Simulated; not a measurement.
# Sc3SnBN2Pd4, r2SCAN: a self-consistent calculation at fixed positions

Program: an electronic-structure code (development build), plane waves with its own PAW datasets. The cell is a stack of two films. It was generated, and needn't be a real material.

## Input

Lengths are in Å, energies in eV and positions fractional. Keys for the starting density, mixing and convergence are left out.

```yaml
crystal:
  lattice:
    - [4.559537, -0.015156, -0.109596]
    - [0.015785, -4.707239, 0.033132]
    - [-0.187107, -0.05431, 7.608063]
  atoms:
    - { symbol: Sc, position: [0.583585, 0.181223, 0.142458] }
    - { symbol: Sc, position: [0.091411, 0.683416, 0.14426] }
    - { symbol: Sc, position: [0.603809, 0.676104, 0.433275] }
    - { symbol: Sn, position: [0.10043, 0.175306, 0.43285] }
    - { symbol: B, position: [0.602413, 0.685462, 0.147583] }
    - { symbol: "N", position: [0.403918, 0.449925, 0.8969] }
    - { symbol: "N", position: [0.887621, 0.943908, 0.71693] }
    - { symbol: Pd, position: [0.643866, 0.789834, 0.905191] }
    - { symbol: Pd, position: [0.143075, 0.610395, 0.721696] }
    - { symbol: Pd, position: [0.162351, 0.093386, 0.898614] }
    - { symbol: Pd, position: [0.655996, 0.290509, 0.719964] }
kpoints:
  mp_grid: { grid: [4, 4, 3], shift: [0.0, 0.5, 0.5] }
magnetization:
  spin_polarized: false
scf:
  occupations: { method: fermi_dirac, width: 0.0625 }
  lower_state_search: "off"
hamiltonian:
  pseudopotentials: { kind: paw }
  xc: r2scan
basis:
  ecutwfc: 500
```

## Result

- Free energy: -41328.6232 eV per cell, -3757.1476 eV per atom (its zero depends on the PAW datasets)
- Energy extrapolated to zero smearing: -41328.5880 eV per cell
- Valence electrons: 132
- k-points at the start of the run: 24
- Spin: not polarised

Electrons near each atom are the smooth valence density's integral over a sphere (radii in Å: Sc 1.40, Sn 1.40, B 1.15, N 1.02, Pd 1.40). The spheres may overlap, only waves up to 11 Å⁻¹ are summed, and the values aren't ionic charges.

| Atom | Electrons |
|---|---|
| Sc 1 | 9.77 |
| Sc 2 | 9.75 |
| Sc 3 | 9.56 |
| Sn 4 | 12.23 |
| B 5 | 3.28 |
| N 6 | 5.14 |
| N 7 | 5.08 |
| Pd 8 | 18.19 |
| Pd 9 | 17.91 |
| Pd 10 | 17.88 |
| Pd 11 | 17.82 |

Long-wave Fourier components of the smooth valence density, as its integral over the cell times exp(-iG·r), in electrons:

| h k l | d, Å | Re | Im |
|---|---|---|---|
| 0 0 1 | 7.601 | 17.3 | 32.6 |
| 0 1 0 | 4.707 | 1.22 | 1.43 |
| 1 0 0 | 4.555 | -0.67 | -0.22 |
| 0 1 1 | 4.028 | 11.5 | 4.01 |
| 1 0 -1 | 3.994 | -6.88 | -3.47 |
| 0 1 -1 | 3.976 | 7.91 | 11.2 |
| 1 0 1 | 3.826 | -7.93 | 0.68 |
| 0 0 2 | 3.800 | -11.4 | 14.2 |
| 1 1 0 | 3.285 | 2.67 | 1.45 |
| 1 -1 0 | 3.262 | 9.22 | 0.20 |
| 1 -1 -1 | 3.047 | 2.19 | -2.59 |
| 1 1 -1 | 3.043 | 0.33 | -2.40 |
| 1 0 -2 | 2.991 | -8.79 | -1.33 |
| 1 1 1 | 2.989 | -14.2 | 13.0 |

This state isn't known to be the ground state.
